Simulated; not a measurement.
# Pb4O3PtBr2, r2SCAN: a self-consistent calculation at fixed positions

Program: an electronic-structure code (development build), plane waves with its own PAW datasets. The cell is a crystal's, with a point defect. It was generated, and needn't be a real material.

## Input

Lengths are in Å, energies in eV and positions fractional. Keys for the starting density, mixing and convergence are left out.

```yaml
crystal:
  lattice:
    - [-1.943153, 2.076836, 6.662957]
    - [4.117371, 0.076056, 0.046622]
    - [0.152111, 7.931517, 0.158788]
  atoms:
    - { symbol: Pb, position: [0.336127, 0.203277, 0.894917] }
    - { symbol: Pb, position: [0.290916, 0.141448, 0.418613] }
    - { symbol: Pb, position: [0.704925, 0.79937, 0.603036] }
    - { symbol: Pb, position: [0.704471, 0.843586, 0.088703] }
    - { symbol: O, position: [0.494122, 0.248704, 0.622675] }
    - { symbol: O, position: [0.501754, 0.241561, 0.134212] }
    - { symbol: O, position: [0.497296, 0.775141, 0.865183] }
    - { symbol: Pt, position: [0.508292, 0.74443, 0.356641] }
    - { symbol: Br, position: [0.997798, 0.470189, 0.262862] }
    - { symbol: Br, position: [0.998144, 0.520082, 0.742419] }
kpoints:
  mp_grid: { grid: [3, 5, 3], shift: [0.5, 0.0, 0.5] }
magnetization:
  spin_polarized: false
scf:
  occupations: { method: fermi_dirac }
  lower_state_search: "off"
hamiltonian:
  pseudopotentials: { kind: paw }
  xc: r2scan
basis:
  ecutwfc: 500
```

## Result

- Free energy: -67507.6830 eV per cell, -6750.7683 eV per atom (its zero depends on the PAW datasets)
- Energy extrapolated to zero smearing: -67507.6180 eV per cell
- Valence electrons: 106
- k-points at the start of the run: 23
- Spin: not polarised

Electrons near each atom are the smooth valence density's integral over a sphere (radii in Å: Pb 1.40, O 0.95, Pt 1.40, Br 1.40). The spheres may overlap, only waves up to 11 Å⁻¹ are summed, and the values aren't ionic charges.

| Atom | Electrons |
|---|---|
| Pb 1 | 12.00 |
| Pb 2 | 12.13 |
| Pb 3 | 11.99 |
| Pb 4 | 12.39 |
| O 5 | 5.64 |
| O 6 | 5.58 |
| O 7 | 5.65 |
| Pt 8 | 17.63 |
| Br 9 | 6.06 |
| Br 10 | 6.05 |

Long-wave Fourier components of the smooth valence density, as its integral over the cell times exp(-iG·r), in electrons:

| h k l | d, Å | Re | Im |
|---|---|---|---|
| 0 0 1 | 7.512 | -7.86 | -6.49 |
| 1 0 0 | 6.641 | -37.3 | 1.82 |
| 1 0 1 | 6.023 | 3.97 | 7.94 |
| 1 0 -1 | 4.335 | 2.20 | -3.50 |
| 0 1 0 | 3.955 | 9.01 | 8.39 |
| 1 -1 0 | 3.906 | 17.2 | 6.15 |
| 1 0 2 | 3.838 | 22.6 | -9.77 |
| 0 0 2 | 3.756 | 1.55 | 7.56 |
| 0 1 1 | 3.692 | 6.16 | -6.93 |
| 1 -1 1 | 3.564 | 6.29 | -0.23 |
| 2 0 1 | 3.476 | -5.86 | -3.03 |
| 1 -1 -1 | 3.375 | -9.67 | -2.60 |
| 0 1 -1 | 3.334 | -4.59 | -3.89 |
| 2 0 0 | 3.321 | 8.09 | 1.81 |

This state isn't known to be the ground state.
